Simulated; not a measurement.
# Se2O6Pb2, r2SCAN: a self-consistent calculation at fixed positions

Program: an electronic-structure code (development build), plane waves with its own PAW datasets. The cell is strained, with displaced atoms. It was generated, and needn't be a real material.

## Input

Lengths are in Å, energies in eV and positions fractional. Keys for the starting density, mixing and convergence are left out.

```yaml
crystal:
  lattice:
    - [5.236766, -0.013125, 4.204335]
    - [-0.015596, 5.603741, 0.002058]
    - [-1.766997, 0.006541, 4.193334]
  atoms:
    - { symbol: Se, position: [0.35234, 0.750103, 0.603013] }
    - { symbol: Se, position: [0.681013, 0.254968, 0.40249] }
    - { symbol: O, position: [0.835011, 0.988217, 0.325587] }
    - { symbol: O, position: [0.151499, 0.50716, 0.68241] }
    - { symbol: O, position: [0.152001, 0.964918, 0.722755] }
    - { symbol: O, position: [0.811739, 0.507186, 0.293193] }
    - { symbol: Pb, position: [0.192907, 0.263034, 0.13866] }
    - { symbol: Pb, position: [0.801716, 0.710927, 0.844754] }
    - { symbol: O, position: [0.650335, 0.258186, 0.781845] }
    - { symbol: O, position: [0.348226, 0.741075, 0.19381] }
kpoints:
  mp_grid: { grid: [3, 3, 4], shift: [0.5, 0.5, 0.5] }
magnetization:
  spin_polarized: false
scf:
  occupations: { method: fermi_dirac, width: 0.0426 }
  lower_state_search: "off"
hamiltonian:
  pseudopotentials: { kind: paw }
  xc: r2scan
basis:
  ecutwfc: 500
```

## Result

- Free energy: -38203.2483 eV per cell, -3820.3248 eV per atom (its zero depends on the PAW datasets)
- Energy extrapolated to zero smearing: -38203.2483 eV per cell
- Valence electrons: 96
- k-points at the start of the run: 18
- Spin: not polarised

Electrons near each atom are the smooth valence density's integral over a sphere (radii in Å: Se 1.40, O 0.95, Pb 1.40). The spheres may overlap, only waves up to 11 Å⁻¹ are summed, and the values aren't ionic charges.

| Atom | Electrons |
|---|---|
| Se 1 | 15.64 |
| Se 2 | 16.77 |
| O 3 | 5.64 |
| O 4 | 5.62 |
| O 5 | 5.65 |
| O 6 | 5.82 |
| Pb 7 | 11.69 |
| Pb 8 | 11.75 |
| O 9 | 5.75 |
| O 10 | 5.57 |

Long-wave Fourier components of the smooth valence density, as the integral over the cell of the density times exp(-iG·r), in electrons:

| h k l | d, Å | Re | Im |
|---|---|---|---|
| 1 0 0 | 6.458 | -1.67 | 2.53 |
| 0 1 0 | 5.604 | -4.70 | 1.89 |
| 0 0 1 | 4.376 | -12.6 | 1.38 |
| 1 -1 0 | 4.243 | -12.4 | -0.59 |
| 1 1 0 | 4.222 | 12.6 | -3.49 |
| 1 0 1 | 4.196 | 15.6 | -3.68 |
| 0 1 1 | 3.456 | -19.3 | -0.68 |
| 0 1 -1 | 3.442 | 16.9 | 0.04 |
| 1 1 1 | 3.360 | -24.5 | -1.64 |
| 1 -1 1 | 3.358 | 27.3 | -3.84 |
| 1 0 -1 | 3.234 | 0.91 | -2.88 |
| 2 0 0 | 3.229 | -34.2 | 0.06 |
| 2 0 1 | 3.025 | 7.28 | 2.01 |
| 1 -1 -1 | 2.808 | 15.3 | -0.89 |

This state isn't known to be the ground state.
